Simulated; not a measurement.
# Gd2As2, r2SCAN: a self-consistent calculation at fixed positions

Program: an electronic-structure code (development build), plane waves with its own PAW datasets. The cell is a known structure type with other elements put in, at an estimated volume. It was generated, and needn't be a real material.

## Input

Lengths are in Å, energies in eV and positions fractional. Keys for the starting density, mixing and convergence are left out.

```yaml
crystal:
  lattice:
    - [5.83644899, 2.91822449, 2.91822449]
    - [2.91822449, 5.83644899, 2.91822449]
    - [2.91822449, 2.91822449, 5.83644899]
  atoms:
    - { symbol: Gd, position: [0.0, 0.0, 0.0], spin: 7.0 }
    - { symbol: Gd, position: [0.5, 0.5, 0.5], spin: -7.0 }
    - { symbol: As, position: [0.25, 0.25, 0.25] }
    - { symbol: As, position: [0.75, 0.75, 0.75] }
kpoints:
  mp_grid: { grid: [5, 5, 5], shift: [0.0, 0.0, 0.0] }
magnetization:
  spin_polarized: true
scf:
  occupations: { method: fermi_dirac }
hamiltonian:
  pseudopotentials: { kind: paw }
  xc: r2scan
basis:
  ecutwfc: 500
```

## Result

- Free energy: -28428.5917 eV per cell, -7107.1479 eV per atom (its zero depends on the PAW datasets)
- Energy extrapolated to zero smearing: -28428.5845 eV per cell
- Valence electrons: 66
- k-points at the start of the run: 19
- Spin: collinear
- Total spin moment of the cell: about 0.0 μB

Electrons near each atom are the smooth valence density's integral over a sphere (radii in Å: Gd 1.40, As 1.40). The spheres may overlap, only waves up to 11 Å⁻¹ are summed, and the values aren't ionic charges. The spin moments are the program's own, from other spheres that don't overlap.

| Atom | Electrons | Spin moment, μB |
|---|---|---|
| Gd 1 | 15.67 | 7.03 |
| Gd 2 | 15.67 | -7.03 |
| As 3 | 14.32 | 0.00 |
| As 4 | 14.32 | 0.00 |

Long-wave Fourier components of the smooth valence density, as its integral over the cell times exp(-iG·r), in electrons:

| h k l | d, Å | Re | Im |
|---|---|---|---|
| 0 1 1 | 3.370 | 0.88 | 0.00 |
| 1 0 1 | 3.370 | 0.88 | 0.00 |
| 1 1 0 | 3.370 | 0.88 | 0.00 |
| 2 2 2 | 3.370 | 0.88 | 0.00 |
| 1 2 1 | 2.918 | 40.1 | 0.00 |
| 1 1 2 | 2.918 | 40.1 | 0.00 |
| 2 1 1 | 2.918 | 40.1 | 0.00 |
| 0 1 -1 | 2.063 | 28.3 | 0.00 |
| 1 -1 0 | 2.063 | 28.3 | 0.00 |
| 1 0 -1 | 2.063 | 28.3 | 0.00 |
| 2 3 3 | 2.063 | 28.3 | 0.00 |
| 3 3 2 | 2.063 | 28.3 | 0.00 |
| 3 2 3 | 2.063 | 28.3 | 0.00 |
| 0 2 0 | 1.760 | -1.81 | 0.00 |

This state isn't known to be the ground state.
